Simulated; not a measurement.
# O6Na2Tl2, a composed functional: a self-consistent calculation at fixed positions

Program: an electronic-structure code (development build), plane waves with its own PAW datasets. The cell is a known structure type with other elements put in, then strained and with its atoms displaced. It was generated, and needn't be a real material.

## Input

Lengths are in Å, energies in eV and positions fractional. Keys for the starting density, mixing and convergence are left out.

```yaml
crystal:
  lattice:
    - [2.778733, 4.760676, 0.084741]
    - [-2.763143, 4.751675, 0.036984]
    - [-2.722472, 1.648385, 5.392201]
  atoms:
    - { symbol: O, position: [0.459559, 0.780844, 0.295858] }
    - { symbol: O, position: [0.836337, 0.127115, 0.310112] }
    - { symbol: O, position: [0.059034, 0.52934, 0.269704] }
    - { symbol: O, position: [0.574288, 0.248946, 0.684151] }
    - { symbol: O, position: [0.195277, 0.825005, 0.731342] }
    - { symbol: O, position: [0.933209, 0.499558, 0.687837] }
    - { symbol: Na, position: [0.370266, 0.295131, 0.071737] }
    - { symbol: Na, position: [0.641155, 0.749419, 0.900145] }
    - { symbol: Tl, position: [0.172559, 0.667322, 0.494405] }
    - { symbol: Tl, position: [0.808821, 0.335981, 0.522937] }
kpoints:
  mp_grid: { grid: [2, 3, 2], shift: [0, 0, 0] }
magnetization:
  spin_polarized: false
scf:
  occupations: { method: methfessel_paxton, width: 0.2875 }
hamiltonian:
  pseudopotentials: { kind: paw }
  xc: { preset: r2scan0, exx: 0.066 }
basis:
  ecutwfc: 500
```

## Result

The hybrid ran on the mesh above. Its free energy and density were then corrected to a 4×5×4 mesh, by adding the change that an r2SCAN run showed between the two meshes.

- Free energy: -29288.2825 eV per cell, -2928.8283 eV per atom (its zero depends on the PAW datasets)
- Valence electrons: 80
- k-points at the start of the run: 8
- Spin: not polarised

Electrons near each atom are the smooth valence density's integral over a sphere (radii in Å: O 0.95, Na 1.40, Tl 1.40). The spheres may overlap, only waves up to 11 Å⁻¹ are summed, and the values aren't ionic charges.

| Atom | Electrons |
|---|---|
| O 1 | 5.61 |
| O 2 | 5.63 |
| O 3 | 5.50 |
| O 4 | 5.87 |
| O 5 | 5.56 |
| O 6 | 5.68 |
| Na 7 | 8.35 |
| Na 8 | 8.30 |
| Tl 9 | 11.89 |
| Tl 10 | 12.34 |

Long-wave Fourier components of the smooth valence density, as its integral over the cell times exp(-iG·r), in electrons:

| h k l | d, Å | Re | Im |
|---|---|---|---|
| 0 0 1 | 5.394 | -16.1 | 2.01 |
| 1 0 0 | 4.631 | 2.25 | 1.67 |
| 0 1 1 | 4.583 | 4.57 | -0.61 |
| 1 1 0 | 4.531 | 4.71 | 2.88 |
| 1 1 1 | 4.146 | -15.2 | 2.21 |
| 0 1 0 | 4.120 | -14.2 | 2.18 |
| 1 0 -1 | 4.075 | -10.4 | -1.95 |
| 1 0 1 | 3.135 | -18.5 | -3.09 |
| 0 1 2 | 3.085 | -22.0 | 1.89 |
| 1 1 -1 | 3.043 | -19.6 | 0.25 |
| 1 -1 -1 | 2.771 | 12.6 | 2.95 |
| 2 1 0 | 2.755 | 16.8 | 0.09 |
| 1 2 1 | 2.748 | 9.89 | -3.05 |
| 1 1 2 | 2.707 | 9.97 | 1.99 |

This state isn't known to be the ground state.
